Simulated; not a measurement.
# Ag4Sc, r2SCAN: a self-consistent calculation at fixed positions

Program: an electronic-structure code (development build), plane waves with its own PAW datasets. The cell matches entry 2105374 of the Crystallography Open Database, at 0.980 times its volume per atom.

## Input

Lengths are in Å, energies in eV and positions fractional. Keys for the starting density, mixing and convergence are left out.

```yaml
crystal:
  lattice:
    - [-3.26435204, 3.26435204, 2.02028334]
    - [3.26435204, -3.26435204, 2.02028334]
    - [3.26435204, 3.26435204, -2.02028334]
  atoms:
    - { symbol: Ag, position: [0.4, 0.2, 0.6] }
    - { symbol: Ag, position: [0.2, 0.6, 0.8] }
    - { symbol: Ag, position: [0.6, 0.8, 0.4] }
    - { symbol: Ag, position: [0.8, 0.4, 0.2] }
    - { symbol: Sc, position: [0.0, 0.0, 0.0] }
kpoints:
  mp_grid: { grid: [5, 5, 4], shift: [0.5, 0.5, 0.0] }
magnetization:
  spin_polarized: false
scf:
  occupations: { method: fermi_dirac }
  lower_state_search: "off"
hamiltonian:
  pseudopotentials: { kind: paw }
  xc: r2scan
basis:
  ecutwfc: 500
```

## Result

- Free energy: -32557.3136 eV per cell, -6511.4627 eV per atom (its zero depends on the PAW datasets)
- Energy extrapolated to zero smearing: -32557.2892 eV per cell
- Valence electrons: 87
- k-points at the start of the run: 51
- Spin: not polarised

Electrons near each atom are the smooth valence density's integral over a sphere (radii in Å: Ag 1.40, Sc 1.40). The spheres may overlap, only waves up to 11 Å⁻¹ are summed, and the values aren't ionic charges.

| Atom | Electrons |
|---|---|
| Ag 1 | 18.20 |
| Ag 2 | 18.20 |
| Ag 3 | 18.20 |
| Ag 4 | 18.20 |
| Sc 5 | 9.52 |

Long-wave Fourier components of the smooth valence density, as its integral over the cell times exp(-iG·r), in electrons:

| h k l | d, Å | Re | Im |
|---|---|---|---|
| 0 0 1 | 4.617 | -7.45 | 0.00 |
| 1 -1 0 | 4.617 | -7.44 | 0.00 |
| 0 1 0 | 3.436 | -6.90 | 0.00 |
| 0 1 -1 | 3.436 | -6.90 | 0.00 |
| 1 0 0 | 3.436 | -6.89 | 0.00 |
| 1 0 -1 | 3.436 | -6.90 | 0.00 |
| 1 -1 1 | 3.264 | -6.73 | 0.00 |
| 1 -1 -1 | 3.264 | -6.73 | 0.00 |
| 0 1 1 | 2.366 | -5.21 | 0.00 |
| 0 1 -2 | 2.366 | 45.8 | 0.00 |
| 1 0 1 | 2.366 | 45.8 | 0.00 |
| 1 0 -2 | 2.366 | -5.21 | 0.00 |
| 1 -2 0 | 2.366 | 45.8 | 0.00 |
| 1 -2 1 | 2.366 | -5.21 | 0.00 |

This state isn't known to be the ground state.
